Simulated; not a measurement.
# Lu2Si2O7, r2SCAN: a self-consistent calculation at fixed positions

Program: an electronic-structure code (development build), plane waves with its own PAW datasets. The cell is a slab in vacuum. It was generated, and needn't be a real material.

## Input

Lengths are in Å, energies in eV and positions fractional. Keys for the starting density, mixing and convergence are left out.

```yaml
crystal:
  lattice:
    - [4.887427, 0.0, 0.0]
    - [0.720042, -5.298705, 0.0]
    - [0.0, 0.0, 16.667337]
  atoms:
    - { symbol: Lu, position: [0.03858, 0.616722, 0.073556] }
    - { symbol: Lu, position: [0.137277, 0.118447, 0.202295] }
    - { symbol: Si, position: [0.645312, 0.190879, 0.055823] }
    - { symbol: Si, position: [0.588561, 0.570922, 0.222933] }
    - { symbol: O, position: [0.730895, 0.723033, 0.291749] }
    - { symbol: O, position: [0.354895, 0.294151, 0.103216] }
    - { symbol: O, position: [0.838348, 0.420541, 0.175645] }
    - { symbol: O, position: [0.848961, 0.975848, 0.103114] }
    - { symbol: O, position: [0.419531, 0.370517, 0.268758] }
    - { symbol: O, position: [0.3338, 0.767667, 0.171304] }
    - { symbol: O, position: [0.7364, 0.381528, 0.009256] }
kpoints:
  mp_grid: { grid: [4, 4, 1], shift: [0.0, 0.0, 0.0] }
magnetization:
  spin_polarized: false
scf:
  occupations: { method: fermi_dirac, width: 0.0595 }
  lower_state_search: "off"
hamiltonian:
  pseudopotentials: { kind: paw }
  xc: r2scan
basis:
  ecutwfc: 500
```

## Result

- Free energy: -34755.2252 eV per cell, -3159.5659 eV per atom (its zero depends on the PAW datasets)
- Energy extrapolated to zero smearing: -34755.1891 eV per cell
- Valence electrons: 100
- k-points at the start of the run: 10
- Spin: not polarised

Electrons near each atom are the smooth valence density's integral over a sphere (radii in Å: Lu 1.40, Si 1.40, O 0.95). The spheres may overlap, only waves up to 11 Å⁻¹ are summed, and the values aren't ionic charges.

| Atom | Electrons |
|---|---|
| Lu 1 | 22.92 |
| Lu 2 | 23.03 |
| Si 3 | 7.22 |
| Si 4 | 7.10 |
| O 5 | 5.68 |
| O 6 | 5.86 |
| O 7 | 5.97 |
| O 8 | 5.90 |
| O 9 | 5.77 |
| O 10 | 5.84 |
| O 11 | 6.00 |

Long-wave Fourier components of the smooth valence density, as its integral over the cell times exp(-iG·r), in electrons:

| h k l | d, Å | Re | Im |
|---|---|---|---|
| 0 0 1 | 16.667 | 51.8 | -69.4 |
| 0 0 2 | 8.334 | -14.4 | -52.0 |
| 0 0 3 | 5.556 | -16.8 | -8.66 |
| 0 1 0 | 5.299 | -10.9 | -5.41 |
| 0 1 1 | 5.050 | -17.3 | -0.07 |
| 0 1 -1 | 5.050 | -4.97 | -0.83 |
| 1 0 0 | 4.843 | 24.5 | -9.53 |
| 1 0 1 | 4.651 | 7.97 | -17.1 |
| 1 0 -1 | 4.651 | 33.1 | 11.1 |
| 0 1 2 | 4.471 | -17.0 | 12.6 |
| 0 1 -2 | 4.471 | -13.4 | 7.79 |
| 1 0 2 | 4.187 | -6.84 | -9.91 |
| 1 0 -2 | 4.187 | 18.9 | 35.9 |
| 0 0 4 | 4.167 | 3.07 | -5.07 |

This state isn't known to be the ground state.
